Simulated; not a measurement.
# F6Be3, PBE: a self-consistent calculation at fixed positions

Program: an electronic-structure code (development build), plane waves with its own PAW datasets. The cell is disordered. It was generated, and needn't be a real material.

## Input

Lengths are in Å, energies in eV and positions fractional. Keys for the starting density, mixing and convergence are left out.

```yaml
crystal:
  lattice:
    - [5.485782, 0.492424, 1.218785]
    - [-1.931279, 4.279911, 0.137819]
    - [0.806574, -1.232511, 4.328306]
  atoms:
    - { symbol: F, position: [0.994318, 0.275573, 0.131319] }
    - { symbol: F, position: [0.581753, 0.941781, 0.654124] }
    - { symbol: F, position: [0.635409, 0.528963, 0.882946] }
    - { symbol: F, position: [0.375942, 0.171586, 0.075458] }
    - { symbol: F, position: [0.663236, 0.988185, 0.066021] }
    - { symbol: F, position: [0.745713, 0.574182, 0.422196] }
    - { symbol: Be, position: [0.298009, 0.665967, 0.338475] }
    - { symbol: Be, position: [0.308094, 0.251624, 0.628134] }
    - { symbol: Be, position: [0.051386, 0.734513, 0.961769] }
kpoints:
  mp_grid: { grid: [4, 4, 4], shift: [0.5, 0.0, 0.0] }
magnetization:
  spin_polarized: false
scf:
  occupations: { method: fermi_dirac }
  lower_state_search: "off"
hamiltonian:
  pseudopotentials: { kind: paw }
  xc: pbe
basis:
  ecutwfc: 420
```

## Result

- Free energy: -5112.7937 eV per cell, -568.0882 eV per atom (its zero depends on the PAW datasets)
- Energy extrapolated to zero smearing: -5112.6411 eV per cell
- Valence electrons: 48
- k-points at the start of the run: 32
- Spin: not polarised

Electrons near each atom are the smooth valence density's integral over a sphere (radii in Å: F 0.96, Be 1.31). The spheres may overlap, only waves up to 11 Å⁻¹ are summed, and the values aren't ionic charges.

| Atom | Electrons |
|---|---|
| F 1 | 6.54 |
| F 2 | 6.49 |
| F 3 | 6.54 |
| F 4 | 6.56 |
| F 5 | 6.50 |
| F 6 | 6.51 |
| Be 7 | 1.07 |
| Be 8 | 0.93 |
| Be 9 | 0.95 |

Long-wave Fourier components of the smooth valence density, as its integral over the cell times exp(-iG·r), in electrons:

| h k l | d, Å | Re | Im |
|---|---|---|---|
| 1 0 0 | 5.129 | -11.2 | 13.5 |
| 0 1 0 | 4.368 | 1.71 | -4.28 |
| 0 0 1 | 4.190 | 10.6 | -3.37 |
| 1 0 1 | 3.829 | -3.94 | -9.88 |
| 1 -1 0 | 3.798 | 1.26 | 0.85 |
| 1 -1 1 | 3.594 | 1.73 | 2.76 |
| 0 1 -1 | 3.385 | 11.4 | -10.5 |
| 1 1 0 | 2.995 | -13.7 | -7.71 |
| 1 0 -1 | 2.866 | 0.14 | 4.97 |
| 0 1 1 | 2.758 | -2.69 | -9.25 |
| 2 -1 1 | 2.639 | -6.81 | 7.99 |
| 2 0 0 | 2.565 | -0.66 | -8.43 |
| 2 0 1 | 2.536 | 11.2 | 0.64 |
| 2 -1 0 | 2.482 | -3.09 | 5.39 |

This state isn't known to be the ground state.
